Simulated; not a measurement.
# S2Lu2, PBE: a self-consistent calculation at fixed positions

Program: an electronic-structure code (development build), plane waves with its own PAW datasets. The cell is disordered. It was generated, and needn't be a real material.

## Input

Lengths are in Å, energies in eV and positions fractional. Keys for the starting density, mixing and convergence are left out.

```yaml
crystal:
  lattice:
    - [4.43626, 0.715118, 0.053197]
    - [-0.660812, 4.375261, 0.850636]
    - [-0.509492, -0.553984, 4.023487]
  atoms:
    - { symbol: S, position: [0.575936, 0.374441, 0.435661] }
    - { symbol: S, position: [0.004357, 0.967014, 0.447384] }
    - { symbol: Lu, position: [0.548569, 0.854751, 0.801808] }
    - { symbol: Lu, position: [0.063099, 0.351589, 0.925326] }
kpoints:
  mp_grid: { grid: [4, 4, 5], shift: [0.5, 0.5, 0.0] }
magnetization:
  spin_polarized: false
scf:
  occupations: { method: fermi_dirac }
  lower_state_search: "off"
hamiltonian:
  pseudopotentials: { kind: paw }
  xc: pbe
basis:
  ecutwfc: 420
```

## Result

- Free energy: -31272.8870 eV per cell, -7818.2217 eV per atom (its zero depends on the PAW datasets)
- Energy extrapolated to zero smearing: -31272.8470 eV per cell
- Valence electrons: 62
- k-points at the start of the run: 40
- Spin: not polarised

Electrons near each atom are the smooth valence density's integral over a sphere (radii in Å: S 1.32, Lu 1.40). The spheres may overlap, only waves up to 11 Å⁻¹ are summed, and the values aren't ionic charges.

| Atom | Electrons |
|---|---|
| S 1 | 5.42 |
| S 2 | 5.48 |
| Lu 3 | 22.99 |
| Lu 4 | 22.96 |

Long-wave Fourier components of the smooth valence density, as the integral over the cell of the density times exp(-iG·r), in electrons:

| h k l | d, Å | Re | Im |
|---|---|---|---|
| 0 1 0 | 4.493 | 1.50 | -2.36 |
| 1 0 0 | 4.453 | -0.17 | 0.03 |
| 0 0 1 | 4.046 | 16.7 | 25.1 |
| 1 0 -1 | 3.217 | 10.4 | 3.05 |
| 1 1 0 | 3.198 | -24.1 | -17.9 |
| 1 -1 0 | 3.129 | -6.60 | 30.1 |
| 0 1 1 | 3.125 | -14.1 | -1.54 |
| 0 1 -1 | 2.901 | 0.70 | -11.9 |
| 1 0 1 | 2.813 | 6.82 | -13.0 |
| 1 -1 -1 | 2.671 | 14.5 | 28.8 |
| 1 1 -1 | 2.563 | -31.8 | 8.68 |
| 1 1 1 | 2.458 | -6.65 | -29.2 |
| 1 -1 1 | 2.317 | -26.1 | 11.4 |
| 0 2 0 | 2.247 | -6.38 | 28.6 |

This state isn't known to be the ground state.
